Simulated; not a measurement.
# Br4Ag2, PBE: a self-consistent calculation at fixed positions

Program: an electronic-structure code (development build), plane waves with its own PAW datasets. The cell is a known structure type with other elements put in, then strained and with its atoms displaced. It was generated, and needn't be a real material.

## Input

Lengths are in Å, energies in eV and positions fractional. Keys for the starting density, mixing and convergence are left out.

```yaml
crystal:
  lattice:
    - [1.93192, 3.320979, -0.095462]
    - [-1.96742, 3.341475, -0.072061]
    - [-0.073762, -0.304865, 12.168039]
  atoms:
    - { symbol: Br, position: [0.329979, 0.375687, 0.985904] }
    - { symbol: Br, position: [0.692513, 0.604555, 0.504464] }
    - { symbol: Ag, position: [0.358231, 0.280495, 0.377274] }
    - { symbol: Ag, position: [0.6746, 0.655709, 0.867458] }
    - { symbol: Br, position: [0.011264, 0.981198, 0.28204] }
    - { symbol: Br, position: [0.956703, 0.102877, 0.733289] }
kpoints:
  mp_grid: { grid: [5, 5, 2], shift: [0.5, 0.0, 0.0] }
magnetization:
  spin_polarized: false
scf:
  occupations: { method: fermi_dirac }
  lower_state_search: "off"
hamiltonian:
  pseudopotentials: { kind: paw }
  xc: pbe
basis:
  ecutwfc: 420
```

## Result

- Free energy: -26314.2198 eV per cell, -4385.7033 eV per atom (its zero depends on the PAW datasets)
- Energy extrapolated to zero smearing: -26314.0874 eV per cell
- Valence electrons: 66
- k-points at the start of the run: 26
- Spin: not polarised

Electrons near each atom are the smooth valence density's integral over a sphere (radii in Å: Br 1.40, Ag 1.40). The spheres may overlap, only waves up to 11 Å⁻¹ are summed, and the values aren't ionic charges.

| Atom | Electrons |
|---|---|
| Br 1 | 6.07 |
| Br 2 | 6.03 |
| Ag 3 | 18.17 |
| Ag 4 | 18.03 |
| Br 5 | 6.21 |
| Br 6 | 6.03 |

Long-wave Fourier components of the smooth valence density, as its integral over the cell times exp(-iG·r), in electrons:

| h k l | d, Å | Re | Im |
|---|---|---|---|
| 0 0 1 | 12.156 | -2.85 | 1.68 |
| 0 0 2 | 6.078 | -0.63 | 35.4 |
| 0 0 3 | 4.052 | 1.75 | -1.17 |
| 0 1 0 | 3.381 | -9.19 | -4.10 |
| 1 0 0 | 3.348 | -10.9 | 2.36 |
| 1 1 0 | 3.328 | -10.6 | -2.53 |
| 0 1 -1 | 3.269 | 10.9 | 17.3 |
| 1 0 -1 | 3.258 | 17.4 | 8.38 |
| 1 1 -1 | 3.252 | -15.9 | -9.67 |
| 0 1 1 | 3.245 | -18.6 | 8.04 |
| 1 0 1 | 3.199 | -16.1 | 10.5 |
| 1 1 1 | 3.170 | 17.4 | -7.94 |
| 0 0 4 | 3.039 | -15.0 | -1.86 |
| 1 1 -2 | 2.983 | -6.79 | 15.7 |

This state isn't known to be the ground state.
